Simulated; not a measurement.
# SrCoO3, a composed functional: a self-consistent calculation at fixed positions

Program: an electronic-structure code (development build), plane waves with its own PAW datasets. The cell is a known structure type with other elements put in, at an estimated volume. It was generated, and needn't be a real material.

## Input

Lengths are in Å, energies in eV and positions fractional. Keys for the starting density, mixing and convergence are left out.

```yaml
crystal:
  lattice:
    - [-3.82923485, 0.0, 0.0]
    - [0.0, -2.72785411, 2.73751592]
    - [0.0, 2.72785411, 2.73751592]
  atoms:
    - { symbol: Sr, position: [0.0, 0.0, 0.0] }
    - { symbol: Co, position: [0.5, 0.517, 0.517] }
    - { symbol: O, position: [0.0, 0.489, 0.489] }
    - { symbol: O, position: [0.5, 0.99233, 0.50453] }
    - { symbol: O, position: [0.5, 0.50453, 0.99233] }
kpoints:
  mp_grid: { grid: [5, 5, 5], shift: [0.0, 0.5, 0.5] }
magnetization:
  spin_polarized: false
scf:
  occupations: { method: fermi_dirac, width: 0.0265 }
  lower_state_search: "off"
hamiltonian:
  pseudopotentials: { kind: paw }
  xc: { exchange: { pbe: 0.52, rpw86: 0.48 }, correlation: lyp }
basis:
  ecutwfc: 420
```

## Result

- Free energy: -10414.6695 eV per cell, -2082.9339 eV per atom (its zero depends on the PAW datasets)
- Energy extrapolated to zero smearing: -10414.6550 eV per cell
- Valence electrons: 45
- k-points at the start of the run: 27
- Spin: not polarised

Electrons near each atom are the smooth valence density's integral over a sphere (radii in Å: Sr 1.40, Co 1.39, O 0.95). The spheres may overlap, only waves up to 11 Å⁻¹ are summed, and the values aren't ionic charges.

| Atom | Electrons |
|---|---|
| Sr 1 | 8.01 |
| Co 2 | 17.66 |
| O 3 | 5.65 |
| O 4 | 5.66 |
| O 5 | 5.66 |

Long-wave Fourier components of the smooth valence density, as the integral over the cell of the density times exp(-iG·r), in electrons:

| h k l | d, Å | Re | Im |
|---|---|---|---|
| 0 0 1 | 3.865 | -12.7 | 1.50 |
| 0 1 0 | 3.865 | -12.7 | 1.50 |
| 1 0 0 | 3.829 | -12.8 | 0.00 |
| 0 1 1 | 2.737 | 11.4 | -2.11 |
| 0 1 -1 | 2.728 | 11.7 | 0.00 |
| 1 0 1 | 2.720 | 11.6 | -1.89 |
| 1 0 -1 | 2.720 | 11.6 | 1.89 |
| 1 1 0 | 2.720 | 11.6 | -1.89 |
| 1 -1 0 | 2.720 | 11.6 | 1.89 |
| 1 1 1 | 2.227 | 3.17 | 2.87 |
| 1 -1 -1 | 2.227 | 3.17 | -2.87 |
| 1 1 -1 | 2.222 | 2.93 | 0.00 |
| 1 -1 1 | 2.222 | 2.93 | 0.00 |
| 0 0 2 | 1.932 | 19.7 | -1.45 |

This state isn't known to be the ground state. Spin polarisation was switched off, and a magnetic state may lie much lower.
